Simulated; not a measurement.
# TeNi3O6, r2SCAN +U: a self-consistent calculation at fixed positions

Program: an electronic-structure code (development build), plane waves with its own PAW datasets. The cell is a slab in vacuum. It was generated, and needn't be a real material.

## Input

Lengths are in Å, energies in eV and positions fractional. Keys for the starting density, mixing and convergence are left out.

```yaml
crystal:
  lattice:
    - [5.1322, 0.0, 0.0]
    - [2.564894, 4.427186, 0.0]
    - [0.0, 0.0, 16.118365]
  atoms:
    - { symbol: Te, position: [0.645695, 0.650732, 0.049407] }
    - { symbol: Ni, position: [0.295942, 0.307594, 0.16383], spin: 2.0 }
    - { symbol: Ni, position: [0.976044, 0.967094, 0.204772], spin: 2.0 }
    - { symbol: Ni, position: [0.990317, 0.984076, 0.026766], spin: -2.0 }
    - { symbol: O, position: [0.609083, 0.994124, 0.26066] }
    - { symbol: O, position: [0.287275, 0.620269, 0.259003] }
    - { symbol: O, position: [0.019857, 0.301, 0.263196] }
    - { symbol: O, position: [0.291804, 0.966329, 0.111037] }
    - { symbol: O, position: [0.666502, 0.292024, 0.112258] }
    - { symbol: O, position: [0.957652, 0.671338, 0.113329] }
kpoints:
  mp_grid: { grid: [4, 4, 1], shift: [0.0, 0.0, 0.0] }
magnetization:
  spin_polarized: true
scf:
  occupations: { method: fermi_dirac }
hamiltonian:
  pseudopotentials: { kind: paw }
  xc: r2scan
  hubbard:
    projectors: all-electron-ortho-atomic
    sites: [{ species: Ni, l: d, u_eff: 5.46 }]
basis:
  ecutwfc: 500
```

## Result

- Free energy: -27923.8238 eV per cell, -2792.3824 eV per atom (its zero depends on the PAW datasets)
- Energy extrapolated to zero smearing: -27923.7584 eV per cell
- Valence electrons: 106
- k-points at the start of the run: 10
- Spin: collinear
- Total spin moment of the cell: about -0.9 μB

Electrons near each atom are the smooth valence density's integral over a sphere (radii in Å: Te 1.40, Ni 1.38, O 0.95). The spheres may overlap, only waves up to 11 Å⁻¹ are summed, and the values aren't ionic charges. The spin moments are the program's own, from other spheres that don't overlap.

| Atom | Electrons | Spin moment, μB |
|---|---|---|
| Te 1 | 14.26 | 0.01 |
| Ni 2 | 17.55 | 1.69 |
| Ni 3 | 17.54 | 1.61 |
| Ni 4 | 17.35 | -0.92 |
| O 5 | 5.31 | -0.99 |
| O 6 | 5.35 | -0.89 |
| O 7 | 5.32 | -0.97 |
| O 8 | 5.74 | 0.00 |
| O 9 | 5.67 | -0.04 |
| O 10 | 5.74 | -0.01 |

Long-wave Fourier components of the smooth valence density, as its integral over the cell times exp(-iG·r), in electrons:

| h k l | d, Å | Re | Im |
|---|---|---|---|
| 0 0 1 | 16.118 | 58.6 | -69.5 |
| 0 0 2 | 8.059 | -8.84 | -53.0 |
| 0 0 3 | 5.373 | -11.2 | -6.76 |
| 1 0 0 | 4.441 | 20.2 | -3.68 |
| 1 1 0 | 4.440 | 13.3 | 7.01 |
| 0 1 0 | 4.427 | 19.1 | -0.58 |
| 1 0 1 | 4.281 | 1.95 | -8.24 |
| 1 0 -1 | 4.281 | 20.3 | 15.4 |
| 1 1 1 | 4.280 | 22.1 | -5.63 |
| 1 1 -1 | 4.280 | -0.61 | 1.54 |
| 0 1 1 | 4.269 | 4.25 | -6.01 |
| 0 1 -1 | 4.269 | 17.8 | 15.4 |
| 0 0 4 | 4.030 | 13.4 | -3.29 |
| 1 0 2 | 3.889 | -6.44 | 9.06 |

A later search on this cell and these settings reached a state 2.6 meV per atom lower, so the state above isn't the ground state.
